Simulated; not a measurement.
# O2S2La2Cu2, r2SCAN: a self-consistent calculation at fixed positions

Program: an electronic-structure code (development build), plane waves with its own PAW datasets. The cell is strained, with displaced atoms. It was generated, and needn't be a real material.

## Input

Lengths are in Å, energies in eV and positions fractional. Keys for the starting density, mixing and convergence are left out.

```yaml
crystal:
  lattice:
    - [3.954328, 0.020677, 0.021765]
    - [0.020677, 4.034043, 0.035953]
    - [0.046388, 0.076629, 8.429982]
  atoms:
    - { symbol: O, position: [0.25778, 0.730145, 0.98758] }
    - { symbol: O, position: [0.737064, 0.270997, 0.98646] }
    - { symbol: S, position: [0.250525, 0.225481, 0.666856] }
    - { symbol: S, position: [0.745328, 0.730731, 0.333216] }
    - { symbol: La, position: [0.257737, 0.265005, 0.155514] }
    - { symbol: La, position: [0.771461, 0.76913, 0.848273] }
    - { symbol: Cu, position: [0.253439, 0.755694, 0.486767] }
    - { symbol: Cu, position: [0.717179, 0.265101, 0.502713] }
kpoints:
  mp_grid: { grid: [5, 5, 2], shift: [0.0, 0.5, 0.0] }
magnetization:
  spin_polarized: true
scf:
  occupations: { method: gaussian, width: 0.0321 }
hamiltonian:
  pseudopotentials: { kind: paw }
  xc: r2scan
basis:
  ecutwfc: 500
```

## Result

- Free energy: -28753.1061 eV per cell, -3594.1383 eV per atom (its zero depends on the PAW datasets)
- Energy extrapolated to zero smearing: -28753.1061 eV per cell
- Valence electrons: 84
- k-points at the start of the run: 26
- Spin: collinear, with every site's spin moment under 0.01 μB

Electrons near each atom are the smooth valence density's integral over a sphere (radii in Å: O 0.95, S 1.32, La 1.40, Cu 1.40). The spheres may overlap, only waves up to 11 Å⁻¹ are summed, and the values aren't ionic charges.

| Atom | Electrons |
|---|---|
| O 1 | 5.76 |
| O 2 | 5.75 |
| S 3 | 5.45 |
| S 4 | 5.49 |
| La 5 | 8.21 |
| La 6 | 8.35 |
| Cu 7 | 18.58 |
| Cu 8 | 18.60 |

Long-wave Fourier components of the smooth valence density, as the integral over the cell of the density times exp(-iG·r), in electrons:

| h k l | d, Å | Re | Im |
|---|---|---|---|
| 0 0 1 | 8.429 | -19.4 | -0.33 |
| 0 0 2 | 4.214 | 34.7 | 4.05 |
| 0 1 0 | 4.033 | -2.02 | 0.09 |
| 1 0 0 | 3.954 | -3.97 | -0.38 |
| 0 1 1 | 3.664 | -1.44 | 1.75 |
| 0 1 -1 | 3.613 | 0.72 | -1.49 |
| 1 0 1 | 3.595 | -0.97 | 1.17 |
| 1 0 -1 | 3.565 | 7.38 | -0.40 |
| 0 1 2 | 2.940 | -16.5 | 0.14 |
| 1 0 2 | 2.899 | -12.4 | 0.56 |
| 0 1 -2 | 2.888 | 12.0 | -0.10 |
| 1 0 -2 | 2.868 | 4.45 | -0.51 |
| 1 1 0 | 2.838 | 25.3 | 1.58 |
| 0 0 3 | 2.809 | -21.6 | -0.42 |

This state isn't known to be the ground state.
